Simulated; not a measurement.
# Rb4S4Mn2, LDA: a self-consistent calculation at fixed positions

Program: an electronic-structure code (development build), plane waves with its own PAW datasets. The cell is a known structure type with other elements put in, at an estimated volume. It was generated, and needn't be a real material.

## Input

Lengths are in Å, energies in eV and positions fractional. Keys for the starting density, mixing and convergence are left out.

```yaml
crystal:
  lattice:
    - [0.0, 0.0, 6.433762]
    - [7.195165, 0.0, 0.0]
    - [3.597583, 6.709257, -3.216881]
  atoms:
    - { symbol: Rb, position: [0.14753, 0.19177, 0.29506] }
    - { symbol: Rb, position: [0.85247, 0.80823, 0.70494] }
    - { symbol: Rb, position: [0.35247, 0.48683, 0.70494] }
    - { symbol: Rb, position: [0.64753, 0.51317, 0.29506] }
    - { symbol: S, position: [0.89752, 0.29268, 0.79504] }
    - { symbol: S, position: [0.10248, 0.70732, 0.20496] }
    - { symbol: S, position: [0.60248, 0.08772, 0.20496] }
    - { symbol: S, position: [0.39752, 0.91228, 0.79504] }
    - { symbol: Mn, position: [0.25, 0.0, 0.0] }
    - { symbol: Mn, position: [0.75, 0.0, 0.0] }
kpoints:
  mp_grid: { grid: [3, 3, 3], shift: [0.0, 0.0, 0.5] }
magnetization:
  spin_polarized: false
scf:
  occupations: { method: fermi_dirac }
  lower_state_search: "off"
hamiltonian:
  pseudopotentials: { kind: paw }
  xc: lda
basis:
  ecutwfc: 420
```

## Result

- Free energy: -23848.0256 eV per cell, -2384.8026 eV per atom (its zero depends on the PAW datasets)
- Energy extrapolated to zero smearing: -23847.7895 eV per cell
- Valence electrons: 90
- k-points at the start of the run: 8
- Spin: not polarised

Electrons near each atom are the smooth valence density's integral over a sphere (radii in Å: Rb 1.40, S 1.32, Mn 1.40). The spheres may overlap, only waves up to 11 Å⁻¹ are summed, and the values aren't ionic charges.

| Atom | Electrons |
|---|---|
| Rb 1 | 7.45 |
| Rb 2 | 7.45 |
| Rb 3 | 7.45 |
| Rb 4 | 7.45 |
| S 5 | 5.19 |
| S 6 | 5.19 |
| S 7 | 5.19 |
| S 8 | 5.19 |
| Mn 9 | 14.15 |
| Mn 10 | 14.15 |

Long-wave Fourier components of the smooth valence density, as its integral over the cell times exp(-iG·r), in electrons:

| h k l | d, Å | Re | Im |
|---|---|---|---|
| 0 0 1 | 6.709 | 25.2 | 0.00 |
| 0 1 1 | 6.341 | 24.0 | 0.00 |
| 0 1 0 | 6.341 | 24.0 | 0.00 |
| 1 1 1 | 3.902 | -4.25 | 0.00 |
| 1 -1 -2 | 3.902 | -4.25 | 0.00 |
| 1 1 -1 | 3.902 | 4.25 | 0.00 |
| 1 -1 0 | 3.902 | 4.25 | 0.00 |
| 0 1 2 | 3.799 | 31.9 | 0.00 |
| 0 1 -1 | 3.799 | 31.9 | 0.00 |
| 0 2 1 | 3.598 | 3.75 | 0.00 |
| 0 0 2 | 3.355 | -4.68 | 0.00 |
| 2 0 -1 | 3.217 | 8.38 | 0.00 |
| 0 2 2 | 3.171 | 21.0 | 0.00 |
| 0 2 0 | 3.171 | 21.0 | 0.00 |

This state isn't known to be the ground state.
